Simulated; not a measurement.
# Co6P6Ca3, a composed functional: a self-consistent calculation at fixed positions

Program: an electronic-structure code (development build), plane waves with its own PAW datasets. The cell is a crystal's, with a point defect. It was generated, and needn't be a real material.

## Input

Lengths are in Å, energies in eV and positions fractional. Keys for the starting density, mixing and convergence are left out.

```yaml
crystal:
  lattice:
    - [6.347606, -0.031824, -0.025766]
    - [-3.201364, 5.525107, -0.005467]
    - [-0.027407, -0.022539, 6.755125]
  atoms:
    - { symbol: Co, position: [0.139686, 0.001248, 0.172459] }
    - { symbol: Co, position: [0.993651, 0.135007, 0.832415] }
    - { symbol: Co, position: [0.865631, 0.872652, 0.499541] }
    - { symbol: P, position: [0.52853, 0.007553, 0.673554] }
    - { symbol: Co, position: [0.00473, 0.527427, 0.330245] }
    - { symbol: Co, position: [0.483021, 0.489077, 0.989201] }
    - { symbol: P, position: [0.229677, 0.892115, 0.454811] }
    - { symbol: P, position: [0.110013, 0.325435, 0.127911] }
    - { symbol: Co, position: [0.658982, 0.773135, 0.793063] }
    - { symbol: P, position: [0.878104, 0.217122, 0.545618] }
    - { symbol: P, position: [0.334362, 0.104914, 0.878621] }
    - { symbol: P, position: [0.790479, 0.665026, 0.201972] }
    - { symbol: Ca, position: [0.606357, 0.989378, 0.162961] }
    - { symbol: Ca, position: [0.997623, 0.608283, 0.827054] }
    - { symbol: Ca, position: [0.398742, 0.382715, 0.496475] }
kpoints:
  mp_grid: { grid: [4, 3, 3], shift: [0.0, 0.5, 0.5] }
magnetization:
  spin_polarized: false
scf:
  occupations: { method: fermi_dirac }
  lower_state_search: "off"
hamiltonian:
  pseudopotentials: { kind: paw }
  xc: { exchange: rpw86, correlation: vwn5 }
basis:
  ecutwfc: 420
```

## Result

- Free energy: -41373.6602 eV per cell, -2758.2440 eV per atom (its zero depends on the PAW datasets)
- Energy extrapolated to zero smearing: -41373.4644 eV per cell
- Valence electrons: 162
- k-points at the start of the run: 19
- Spin: not polarised

Electrons near each atom are the smooth valence density's integral over a sphere (radii in Å: Co 1.39, P 1.39, Ca 1.40). The spheres may overlap, only waves up to 11 Å⁻¹ are summed, and the values aren't ionic charges.

| Atom | Electrons |
|---|---|
| Co 1 | 17.29 |
| Co 2 | 17.13 |
| Co 3 | 17.10 |
| P 4 | 5.27 |
| Co 5 | 17.26 |
| Co 6 | 17.25 |
| P 7 | 5.19 |
| P 8 | 5.07 |
| Co 9 | 17.27 |
| P 10 | 5.22 |
| P 11 | 5.10 |
| P 12 | 5.16 |
| Ca 13 | 8.58 |
| Ca 14 | 8.55 |
| Ca 15 | 8.55 |

Long-wave Fourier components of the smooth valence density, as its integral over the cell times exp(-iG·r), in electrons:

| h k l | d, Å | Re | Im |
|---|---|---|---|
| 0 0 1 | 6.755 | 9.05 | 1.82 |
| 1 -1 0 | 5.524 | 39.2 | 6.63 |
| 0 1 0 | 5.509 | 10.5 | 12.6 |
| 1 0 0 | 5.476 | 24.0 | 9.06 |
| 1 -1 -1 | 4.284 | 34.4 | -14.4 |
| 0 1 -1 | 4.283 | -0.56 | -13.0 |
| 1 0 -1 | 4.276 | 1.59 | 2.28 |
| 1 -1 1 | 4.268 | -9.98 | 22.4 |
| 0 1 1 | 4.255 | -5.67 | -3.95 |
| 1 0 1 | 4.232 | -33.3 | -20.2 |
| 0 0 2 | 3.377 | -5.86 | 17.3 |
| 1 -2 0 | 3.193 | 9.76 | 0.56 |
| 2 -1 0 | 3.174 | -33.8 | -0.75 |
| 1 1 0 | 3.165 | -8.44 | 1.30 |

This state isn't known to be the ground state.
